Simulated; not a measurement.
# Sn2W2O8, r2SCAN: a self-consistent calculation at fixed positions

Program: an electronic-structure code (development build), plane waves with its own PAW datasets. The cell is a known structure type with other elements put in, at an estimated volume. It was generated, and needn't be a real material.

## Input

Lengths are in Å, energies in eV and positions fractional. Keys for the starting density, mixing and convergence are left out.

```yaml
crystal:
  lattice:
    - [4.836322, 3.042366, 0.0]
    - [4.836322, -3.042366, 0.0]
    - [0.193528, 0.0, -4.839383]
  atoms:
    - { symbol: Sn, position: [0.259, 0.259, 0.5142] }
    - { symbol: Sn, position: [0.741, 0.741, 0.4858] }
    - { symbol: W, position: [0.7716, 0.2284, 0.0] }
    - { symbol: W, position: [0.2284, 0.7716, 0.0] }
    - { symbol: O, position: [0.3953, 0.9055, 0.6988] }
    - { symbol: O, position: [0.0945, 0.6047, 0.3012] }
    - { symbol: O, position: [0.6047, 0.0945, 0.3012] }
    - { symbol: O, position: [0.9055, 0.3953, 0.6988] }
    - { symbol: O, position: [0.1141, 0.1141, 0.2209] }
    - { symbol: O, position: [0.8859, 0.8859, 0.7791] }
    - { symbol: O, position: [0.4023, 0.4023, 0.8025] }
    - { symbol: O, position: [0.5977, 0.5977, 0.1975] }
kpoints:
  mp_grid: { grid: [4, 4, 4], shift: [0.0, 0.0, 0.0] }
magnetization:
  spin_polarized: false
scf:
  occupations: { method: gaussian, width: 0.0448 }
  lower_state_search: "off"
hamiltonian:
  pseudopotentials: { kind: paw }
  xc: r2scan
basis:
  ecutwfc: 500
```

## Result

- Free energy: -37421.5405 eV per cell, -3118.4617 eV per atom (its zero depends on the PAW datasets)
- Energy extrapolated to zero smearing: -37421.5390 eV per cell
- Valence electrons: 104
- k-points at the start of the run: 24
- Spin: not polarised

Electrons near each atom are the smooth valence density's integral over a sphere (radii in Å: Sn 1.40, W 1.40, O 0.95). The spheres may overlap, only waves up to 11 Å⁻¹ are summed, and the values aren't ionic charges.

| Atom | Electrons |
|---|---|
| Sn 1 | 12.90 |
| Sn 2 | 12.90 |
| W 3 | 12.52 |
| W 4 | 12.52 |
| O 5 | 5.84 |
| O 6 | 5.84 |
| O 7 | 5.84 |
| O 8 | 5.84 |
| O 9 | 5.78 |
| O 10 | 5.78 |
| O 11 | 5.77 |
| O 12 | 5.77 |

Long-wave Fourier components of the smooth valence density, as its integral over the cell times exp(-iG·r), in electrons:

| h k l | d, Å | Re | Im |
|---|---|---|---|
| 0 1 0 | 5.149 | 1.46 | 0.00 |
| 1 0 0 | 5.149 | 1.46 | 0.00 |
| 0 0 1 | 4.839 | -1.95 | 0.00 |
| 1 1 0 | 4.832 | -2.21 | 0.00 |
| 0 1 1 | 3.564 | 3.13 | 0.00 |
| 1 0 1 | 3.564 | 3.13 | 0.00 |
| 1 1 1 | 3.490 | 36.7 | 0.00 |
| 0 1 -1 | 3.490 | 0.88 | 0.00 |
| 1 0 -1 | 3.490 | 0.88 | 0.00 |
| 1 1 -1 | 3.353 | 37.2 | 0.00 |
| 1 -1 0 | 3.042 | 2.53 | 0.00 |
| 1 2 0 | 2.847 | 1.58 | 0.00 |
| 2 1 0 | 2.847 | 1.58 | 0.00 |
| 1 -1 1 | 2.576 | -16.2 | 0.00 |

This state isn't known to be the ground state.
